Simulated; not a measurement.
# P2I4, r2SCAN: a self-consistent calculation at fixed positions

Program: an electronic-structure code (development build), plane waves with its own PAW datasets. The cell is strained, with displaced atoms. It was generated, and needn't be a real material.

## Input

Lengths are in Å, energies in eV and positions fractional. Keys for the starting density, mixing and convergence are left out.

```yaml
crystal:
  lattice:
    - [4.532232, -0.017208, 0.050794]
    - [0.996299, 7.311769, -0.009079]
    - [2.152163, 0.9137, 7.231672]
  atoms:
    - { symbol: P, position: [0.615757, 0.160974, 0.96599] }
    - { symbol: P, position: [0.380025, 0.841638, 0.018607] }
    - { symbol: I, position: [0.459752, 0.243626, 0.651573] }
    - { symbol: I, position: [0.55837, 0.764392, 0.333932] }
    - { symbol: I, position: [0.146207, 0.325286, 0.21055] }
    - { symbol: I, position: [0.783943, 0.687819, 0.816845] }
kpoints:
  mp_grid: { grid: [4, 3, 3], shift: [0.5, 0.0, 0.5] }
magnetization:
  spin_polarized: false
scf:
  occupations: { method: fermi_dirac }
  lower_state_search: "off"
hamiltonian:
  pseudopotentials: { kind: paw }
  xc: r2scan
basis:
  ecutwfc: 500
```

## Result

- Free energy: -31629.8782 eV per cell, -5271.6464 eV per atom (its zero depends on the PAW datasets)
- Energy extrapolated to zero smearing: -31629.8780 eV per cell
- Valence electrons: 78
- k-points at the start of the run: 18
- Spin: not polarised

Electrons near each atom are the smooth valence density's integral over a sphere (radii in Å: P 1.39, I 1.40). The spheres may overlap, only waves up to 11 Å⁻¹ are summed, and the values aren't ionic charges.

| Atom | Electrons |
|---|---|
| P 1 | 3.98 |
| P 2 | 4.25 |
| I 3 | 15.01 |
| I 4 | 15.01 |
| I 5 | 14.99 |
| I 6 | 15.14 |

Long-wave Fourier components of the smooth valence density, as its integral over the cell times exp(-iG·r), in electrons:

| h k l | d, Å | Re | Im |
|---|---|---|---|
| 0 1 0 | 7.259 | -6.36 | 0.42 |
| 0 0 1 | 7.210 | 1.43 | -1.31 |
| 0 1 1 | 5.466 | -0.51 | 4.24 |
| 0 1 -1 | 4.824 | -1.79 | 2.38 |
| 1 0 0 | 4.315 | -18.2 | 3.62 |
| 1 0 1 | 4.263 | -3.15 | -2.99 |
| 1 1 1 | 3.969 | -22.4 | -0.21 |
| 1 1 0 | 3.866 | -31.7 | -3.59 |
| 0 2 0 | 3.630 | -40.0 | 2.47 |
| 0 0 2 | 3.605 | -23.2 | 2.64 |
| 1 -1 0 | 3.570 | 15.7 | 3.66 |
| 1 -1 1 | 3.440 | 32.1 | 3.55 |
| 0 2 1 | 3.417 | 24.3 | -1.97 |
| 0 1 2 | 3.401 | -22.7 | 0.08 |

This state isn't known to be the ground state.
